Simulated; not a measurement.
# Si8S8, PBE: a self-consistent calculation at fixed positions

Program: an electronic-structure code (development build), plane waves with its own PAW datasets. The cell is a known structure type with other elements put in, then strained and with its atoms displaced. It was generated, and needn't be a real material.

## Input

Lengths are in Å, energies in eV and positions fractional. Keys for the starting density, mixing and convergence are left out.

```yaml
crystal:
  lattice:
    - [3.481231, -0.017303, -0.016164]
    - [-1.755601, 3.013472, 0.028551]
    - [-0.137702, 0.20136, 29.402322]
  atoms:
    - { symbol: Si, position: [0.071114, 0.00842, 0.038885] }
    - { symbol: Si, position: [0.054979, 0.066067, 0.538857] }
    - { symbol: S, position: [0.613114, 0.310808, 0.926724] }
    - { symbol: S, position: [0.372364, 0.693881, 0.429242] }
    - { symbol: Si, position: [0.244994, 0.572137, 0.209473] }
    - { symbol: Si, position: [0.621149, 0.329237, 0.71439] }
    - { symbol: Si, position: [0.345938, 0.638862, 0.288252] }
    - { symbol: Si, position: [0.675411, 0.365429, 0.785348] }
    - { symbol: Si, position: [0.058811, 0.0713, 0.955754] }
    - { symbol: Si, position: [0.970675, 0.955002, 0.462215] }
    - { symbol: S, position: [0.052783, 0.033818, 0.170816] }
    - { symbol: S, position: [0.98417, 0.010652, 0.676681] }
    - { symbol: S, position: [0.031347, 0.007325, 0.320607] }
    - { symbol: S, position: [0.042829, 0.000504, 0.828871] }
    - { symbol: S, position: [0.672652, 0.365631, 0.070145] }
    - { symbol: S, position: [0.339872, 0.661337, 0.57524] }
kpoints:
  mp_grid: { grid: [6, 6, 1], shift: [0.0, 0.0, 0.5] }
magnetization:
  spin_polarized: false
scf:
  occupations: { method: fermi_dirac }
  lower_state_search: "off"
hamiltonian:
  pseudopotentials: { kind: paw }
  xc: pbe
basis:
  ecutwfc: 420
```

## Result

- Free energy: -12299.4186 eV per cell, -768.7137 eV per atom (its zero depends on the PAW datasets)
- Energy extrapolated to zero smearing: -12299.2941 eV per cell
- Valence electrons: 80
- k-points at the start of the run: 20
- Spin: not polarised

Electrons near each atom are the smooth valence density's integral over a sphere (radii in Å: Si 1.40, S 1.32). The spheres may overlap, only waves up to 11 Å⁻¹ are summed, and the values aren't ionic charges.

| Atom | Electrons |
|---|---|
| Si 1 | 3.79 |
| Si 2 | 3.64 |
| S 3 | 5.72 |
| S 4 | 5.58 |
| Si 5 | 3.65 |
| Si 6 | 3.71 |
| Si 7 | 3.72 |
| Si 8 | 3.54 |
| Si 9 | 3.99 |
| Si 10 | 3.79 |
| S 11 | 5.51 |
| S 12 | 5.44 |
| S 13 | 5.56 |
| S 14 | 5.34 |
| S 15 | 5.63 |
| S 16 | 5.49 |

Long-wave Fourier components of the smooth valence density, as the integral over the cell of the density times exp(-iG·r), in electrons:

| h k l | d, Å | Re | Im |
|---|---|---|---|
| 0 0 1 | 29.399 | 0.52 | 0.42 |
| 0 0 2 | 14.700 | 0.51 | -0.12 |
| 0 0 3 | 9.800 | -0.39 | 0.38 |
| 0 0 4 | 7.350 | 2.74 | 0.28 |
| 0 0 5 | 5.880 | -1.69 | -0.19 |
| 0 0 6 | 4.900 | -0.34 | 0.65 |
| 0 0 7 | 4.200 | 1.75 | -2.16 |
| 0 0 8 | 3.675 | -26.7 | -0.50 |
| 0 0 9 | 3.267 | -1.96 | -0.15 |
| 1 -1 0 | 3.025 | 9.02 | -1.60 |
| 1 -1 -1 | 3.014 | -2.69 | -9.53 |
| 1 -1 1 | 3.005 | 3.66 | -9.46 |
| 0 1 0 | 3.005 | 6.46 | -1.78 |
| 1 0 0 | 2.999 | 5.70 | -3.13 |

This state isn't known to be the ground state.
